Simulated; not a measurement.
# Ta2O9CaBa3, a composed functional: a self-consistent calculation at fixed positions

Program: an electronic-structure code (development build), plane waves with its own PAW datasets. The cell is a known structure type with other elements put in, at an estimated volume, with no exact symmetry. It was generated, and needn't be a real material.

## Input

Lengths are in Å, energies in eV and positions fractional. Keys for the starting density, mixing and convergence are left out.

```yaml
crystal:
  lattice:
    - [2.89334778, 5.01862841, -0.0167261]
    - [-2.8980141, 5.02132266, -0.00423938]
    - [-0.01567673, -0.01519693, 7.24894993]
  atoms:
    - { symbol: Ta, position: [0.359642, 0.33374, 0.160447] }
    - { symbol: Ta, position: [0.669313, 0.681835, 0.838536] }
    - { symbol: O, position: [0.116873, 0.701962, 0.327587] }
    - { symbol: O, position: [0.139371, 0.193078, 0.311878] }
    - { symbol: O, position: [0.662913, 0.152465, 0.316091] }
    - { symbol: O, position: [0.864146, 0.347787, 0.669437] }
    - { symbol: O, position: [0.329197, 0.862857, 0.662282] }
    - { symbol: O, position: [0.862806, 0.819716, 0.686967] }
    - { symbol: Ca, position: [0.016189, 0.003521, 0.514478] }
    - { symbol: Ba, position: [0.976191, 0.005236, 0.983733] }
    - { symbol: O, position: [0.490238, 0.52743, 0.026405] }
    - { symbol: O, position: [0.002623, 0.521306, 0.005461] }
    - { symbol: O, position: [0.516523, 0.006811, 0.002853] }
    - { symbol: Ba, position: [0.378266, 0.309636, 0.661552] }
    - { symbol: Ba, position: [0.670993, 0.656221, 0.328032] }
kpoints:
  mp_grid: { grid: [4, 4, 3], shift: [0.5, 0.0, 0.5] }
magnetization:
  spin_polarized: false
scf:
  occupations: { method: fermi_dirac }
  lower_state_search: "off"
hamiltonian:
  pseudopotentials: { kind: paw }
  xc:
    exchange: { pbe: { weight: 1.0, kappa: 0.604, mu: 0.1311 } }
    correlation: lyp
basis:
  ecutwfc: 420
```

## Result

- Free energy: -43991.7879 eV per cell, -2932.7859 eV per atom (its zero depends on the PAW datasets)
- Energy extrapolated to zero smearing: -43991.7877 eV per cell
- Valence electrons: 120
- k-points at the start of the run: 24
- Spin: not polarised

Electrons near each atom are the smooth valence density's integral over a sphere (radii in Å: Ta 1.40, O 0.95, Ca 1.40, Ba 1.40). The spheres may overlap, only waves up to 11 Å⁻¹ are summed, and the values aren't ionic charges.

| Atom | Electrons |
|---|---|
| Ta 1 | 11.80 |
| Ta 2 | 11.48 |
| O 3 | 5.64 |
| O 4 | 5.65 |
| O 5 | 5.73 |
| O 6 | 5.68 |
| O 7 | 5.72 |
| O 8 | 5.71 |
| Ca 9 | 9.63 |
| Ba 10 | 7.44 |
| O 11 | 5.78 |
| O 12 | 5.72 |
| O 13 | 5.78 |
| Ba 14 | 7.38 |
| Ba 15 | 7.41 |

Long-wave Fourier components of the smooth valence density, as its integral over the cell times exp(-iG·r), in electrons:

| h k l | d, Å | Re | Im |
|---|---|---|---|
| 0 0 1 | 7.249 | 4.79 | -0.44 |
| 1 1 0 | 5.020 | -2.96 | 2.08 |
| 0 1 0 | 5.019 | 0.41 | 1.16 |
| 1 0 0 | 5.014 | -0.14 | 2.71 |
| 1 0 -1 | 4.135 | -1.66 | 0.25 |
| 1 1 -1 | 4.135 | -23.3 | 5.01 |
| 0 1 1 | 4.129 | -23.3 | 4.41 |
| 0 1 -1 | 4.123 | 1.67 | -1.60 |
| 1 1 1 | 4.119 | 2.18 | 2.07 |
| 1 0 1 | 4.113 | -23.0 | 4.13 |
| 0 0 2 | 3.624 | -4.10 | -3.60 |
| 1 0 -2 | 2.946 | 14.8 | -4.81 |
| 1 1 -2 | 2.944 | 0.98 | 2.21 |
| 0 1 2 | 2.941 | -4.51 | 2.59 |

This state isn't known to be the ground state.
